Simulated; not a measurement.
# O6Ga2In2, a composed functional: a self-consistent calculation at fixed positions

Program: an electronic-structure code (development build), plane waves with its own PAW datasets. The cell is disordered. It was generated, and needn't be a real material.

## Input

Lengths are in Å, energies in eV and positions fractional. Keys for the starting density, mixing and convergence are left out.

```yaml
crystal:
  lattice:
    - [4.280078, -0.839922, -0.257359]
    - [0.362465, 5.566788, -0.395234]
    - [-0.562179, -0.629299, 5.341789]
  atoms:
    - { symbol: O, position: [0.211465, 0.860982, 0.238711] }
    - { symbol: O, position: [0.72614, 0.758549, 0.673108] }
    - { symbol: O, position: [0.000316, 0.609855, 0.958244] }
    - { symbol: O, position: [0.977721, 0.575258, 0.47183] }
    - { symbol: O, position: [0.536977, 0.109805, 0.442347] }
    - { symbol: O, position: [0.626193, 0.736313, 0.998938] }
    - { symbol: Ga, position: [0.253204, 0.897524, 0.774435] }
    - { symbol: Ga, position: [0.310285, 0.372779, 0.744557] }
    - { symbol: In, position: [0.432712, 0.489059, 0.28223] }
    - { symbol: In, position: [0.837166, 0.186655, 0.99966] }
kpoints:
  mp_grid: { grid: [4, 4, 4], shift: [0.0, 0.0, 0.0] }
magnetization:
  spin_polarized: false
scf:
  occupations: { method: gaussian, width: 0.0224 }
  lower_state_search: "off"
hamiltonian:
  pseudopotentials: { kind: paw }
  xc: { exchange: rpbe, correlation: lyp }
basis:
  ecutwfc: 420
```

## Result

- Free energy: -22184.5696 eV per cell, -2218.4570 eV per atom (its zero depends on the PAW datasets)
- Energy extrapolated to zero smearing: -22184.5693 eV per cell
- Valence electrons: 88
- k-points at the start of the run: 36
- Spin: not polarised

Electrons near each atom are the smooth valence density's integral over a sphere (radii in Å: O 0.95, Ga 1.40, In 1.40). The spheres may overlap, only waves up to 11 Å⁻¹ are summed, and the values aren't ionic charges.

| Atom | Electrons |
|---|---|
| O 1 | 5.34 |
| O 2 | 5.44 |
| O 3 | 5.47 |
| O 4 | 5.47 |
| O 5 | 5.38 |
| O 6 | 5.44 |
| Ga 7 | 11.84 |
| Ga 8 | 11.87 |
| In 9 | 11.34 |
| In 10 | 11.39 |

Long-wave Fourier components of the smooth valence density, as the integral over the cell of the density times exp(-iG·r), in electrons:

| h k l | d, Å | Re | Im |
|---|---|---|---|
| 0 1 0 | 5.422 | -6.77 | 5.71 |
| 0 0 1 | 5.234 | 7.74 | 9.85 |
| 1 0 0 | 4.276 | -5.69 | -10.3 |
| 0 1 -1 | 4.245 | 5.22 | -6.10 |
| 1 -1 0 | 3.642 | -0.49 | -1.84 |
| 1 0 -1 | 3.618 | 0.51 | 1.81 |
| 0 1 1 | 3.419 | 1.85 | 4.61 |
| 1 1 0 | 3.131 | 2.22 | 5.70 |
| 1 0 1 | 3.071 | 13.4 | 8.65 |
| 1 1 -1 | 3.033 | 8.03 | 3.46 |
| 1 -1 1 | 2.992 | -0.35 | 11.6 |
| 1 -1 -1 | 2.987 | -3.10 | 4.62 |
| 0 2 0 | 2.711 | -0.56 | 5.20 |
| 0 2 -1 | 2.649 | 2.67 | 6.18 |

This state isn't known to be the ground state.
